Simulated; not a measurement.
# Ga4Sr4Sn4, PBE: a self-consistent calculation at fixed positions

Program: an electronic-structure code (development build), plane waves with its own PAW datasets. The cell is strained, with displaced atoms. It was generated, and needn't be a real material.

## Input

Lengths are in Å, energies in eV and positions fractional. Keys for the starting density, mixing and convergence are left out.

```yaml
crystal:
  lattice:
    - [4.437773, -0.011362, -0.053384]
    - [-2.228726, 4.01039, 0.030412]
    - [-0.218885, 0.017609, 18.888727]
  atoms:
    - { symbol: Ga, position: [0.299745, 0.633607, 0.173136] }
    - { symbol: Ga, position: [0.716057, 0.356163, 0.657564] }
    - { symbol: Ga, position: [0.372208, 0.662241, 0.339894] }
    - { symbol: Ga, position: [0.722865, 0.331216, 0.841094] }
    - { symbol: Sr, position: [0.930624, 0.939314, 0.01788] }
    - { symbol: Sr, position: [0.030816, 0.955234, 0.507484] }
    - { symbol: Sn, position: [0.353979, 0.705691, 0.602976] }
    - { symbol: Sn, position: [0.715068, 0.399844, 0.108284] }
    - { symbol: Sn, position: [0.369599, 0.665359, 0.897655] }
    - { symbol: Sn, position: [0.701516, 0.341291, 0.391642] }
    - { symbol: Sr, position: [0.970502, 0.946763, 0.237547] }
    - { symbol: Sr, position: [0.093881, 0.060968, 0.733671] }
kpoints:
  mp_grid: { grid: [5, 5, 1], shift: [0.0, 0.5, 0.0] }
magnetization:
  spin_polarized: false
scf:
  occupations: { method: fermi_dirac }
  lower_state_search: "off"
hamiltonian:
  pseudopotentials: { kind: paw }
  xc: pbe
basis:
  ecutwfc: 420
```

## Result

- Free energy: -53409.6351 eV per cell, -4450.8029 eV per atom (its zero depends on the PAW datasets)
- Energy extrapolated to zero smearing: -53409.5867 eV per cell
- Valence electrons: 148
- k-points at the start of the run: 13
- Spin: not polarised

Electrons near each atom are the smooth valence density's integral over a sphere (radii in Å: Ga 1.40, Sr 1.40, Sn 1.40). The spheres may overlap, only waves up to 11 Å⁻¹ are summed, and the values aren't ionic charges.

| Atom | Electrons |
|---|---|
| Ga 1 | 12.09 |
| Ga 2 | 12.03 |
| Ga 3 | 11.94 |
| Ga 4 | 11.87 |
| Sr 5 | 8.13 |
| Sr 6 | 8.09 |
| Sn 7 | 12.40 |
| Sn 8 | 12.43 |
| Sn 9 | 12.26 |
| Sn 10 | 12.29 |
| Sr 11 | 8.16 |
| Sr 12 | 8.12 |

Long-wave Fourier components of the smooth valence density, as its integral over the cell times exp(-iG·r), in electrons:

| h k l | d, Å | Re | Im |
|---|---|---|---|
| 0 0 1 | 18.885 | -1.25 | -2.12 |
| 0 0 2 | 9.442 | -9.73 | -5.21 |
| 0 0 3 | 6.295 | 0.26 | 3.40 |
| 0 0 4 | 4.721 | -38.2 | 2.30 |
| 0 1 0 | 4.005 | -22.4 | 7.07 |
| 0 1 1 | 3.919 | 9.37 | 4.89 |
| 0 1 -1 | 3.916 | -17.0 | -3.87 |
| 1 -1 0 | 3.889 | -18.3 | 0.63 |
| 1 0 0 | 3.873 | -10.2 | 6.24 |
| 1 -1 -1 | 3.826 | -4.85 | 7.48 |
| 1 0 -1 | 3.809 | 8.16 | 4.28 |
| 1 -1 1 | 3.793 | 10.9 | -1.92 |
| 1 0 1 | 3.779 | -4.00 | 3.97 |
| 0 0 5 | 3.777 | 2.54 | -1.06 |

This state isn't known to be the ground state.
